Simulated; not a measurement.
# F6TlCs3, a composed functional: a self-consistent calculation at fixed positions

Program: an electronic-structure code (development build), plane waves with its own PAW datasets. The cell is disordered. It was generated, and needn't be a real material.

## Input

Lengths are in Å, energies in eV and positions fractional. Keys for the starting density, mixing and convergence are left out.

```yaml
crystal:
  lattice:
    - [6.541754, 0.745141, 0.458055]
    - [-0.97787, 6.15961, -1.118821]
    - [0.17582, -0.169558, 6.092963]
  atoms:
    - { symbol: F, position: [0.676643, 0.932568, 0.07705] }
    - { symbol: F, position: [0.743709, 0.498187, 0.405609] }
    - { symbol: F, position: [0.43492, 0.877721, 0.375711] }
    - { symbol: F, position: [0.590185, 0.186284, 0.245415] }
    - { symbol: Tl, position: [0.166425, 0.658746, 0.470508] }
    - { symbol: F, position: [0.524466, 0.726536, 0.926368] }
    - { symbol: F, position: [0.409417, 0.417822, 0.299113] }
    - { symbol: Cs, position: [0.409625, 0.157408, 0.822136] }
    - { symbol: Cs, position: [0.914461, 0.543708, 0.957157] }
    - { symbol: Cs, position: [0.998576, 0.126536, 0.35936] }
kpoints:
  mp_grid: { grid: [3, 3, 3], shift: [0.0, 0.0, 0.0] }
magnetization:
  spin_polarized: false
scf:
  occupations: { method: fermi_dirac }
  lower_state_search: "off"
hamiltonian:
  pseudopotentials: { kind: paw }
  xc: { exchange: slater, correlation: pbe }
basis:
  ecutwfc: 420
```

## Result

- Free energy: -32078.4816 eV per cell, -3207.8482 eV per atom (its zero depends on the PAW datasets)
- Energy extrapolated to zero smearing: -32078.4550 eV per cell
- Valence electrons: 82
- k-points at the start of the run: 14
- Spin: not polarised

Electrons near each atom are the smooth valence density's integral over a sphere (radii in Å: F 0.96, Tl 1.40, Cs 1.40). The spheres may overlap, only waves up to 11 Å⁻¹ are summed, and the values aren't ionic charges.

| Atom | Electrons |
|---|---|
| F 1 | 6.49 |
| F 2 | 6.54 |
| F 3 | 6.57 |
| F 4 | 6.46 |
| Tl 5 | 11.22 |
| F 6 | 6.52 |
| F 7 | 6.54 |
| Cs 8 | 6.65 |
| Cs 9 | 6.65 |
| Cs 10 | 6.66 |

Long-wave Fourier components of the smooth valence density, as its integral over the cell times exp(-iG·r), in electrons:

| h k l | d, Å | Re | Im |
|---|---|---|---|
| 1 0 0 | 6.566 | -15.2 | 1.46 |
| 0 1 0 | 6.194 | -4.21 | 5.36 |
| 0 0 1 | 5.943 | -6.18 | -21.2 |
| 0 1 -1 | 4.806 | 12.4 | 0.12 |
| 1 0 1 | 4.606 | -3.51 | 18.3 |
| 1 -1 0 | 4.590 | -12.6 | -0.11 |
| 1 1 0 | 4.425 | -5.06 | 2.44 |
| 1 0 -1 | 4.230 | -12.0 | 6.73 |
| 1 -1 1 | 4.072 | 9.98 | 8.52 |
| 0 1 1 | 3.909 | 1.99 | -0.80 |
| 1 1 -1 | 3.709 | -20.3 | 7.61 |
| 1 1 1 | 3.408 | -7.59 | -6.79 |
| 1 -1 -1 | 3.311 | 5.22 | 4.63 |
| 2 0 0 | 3.283 | 8.00 | -2.39 |

This state isn't known to be the ground state.
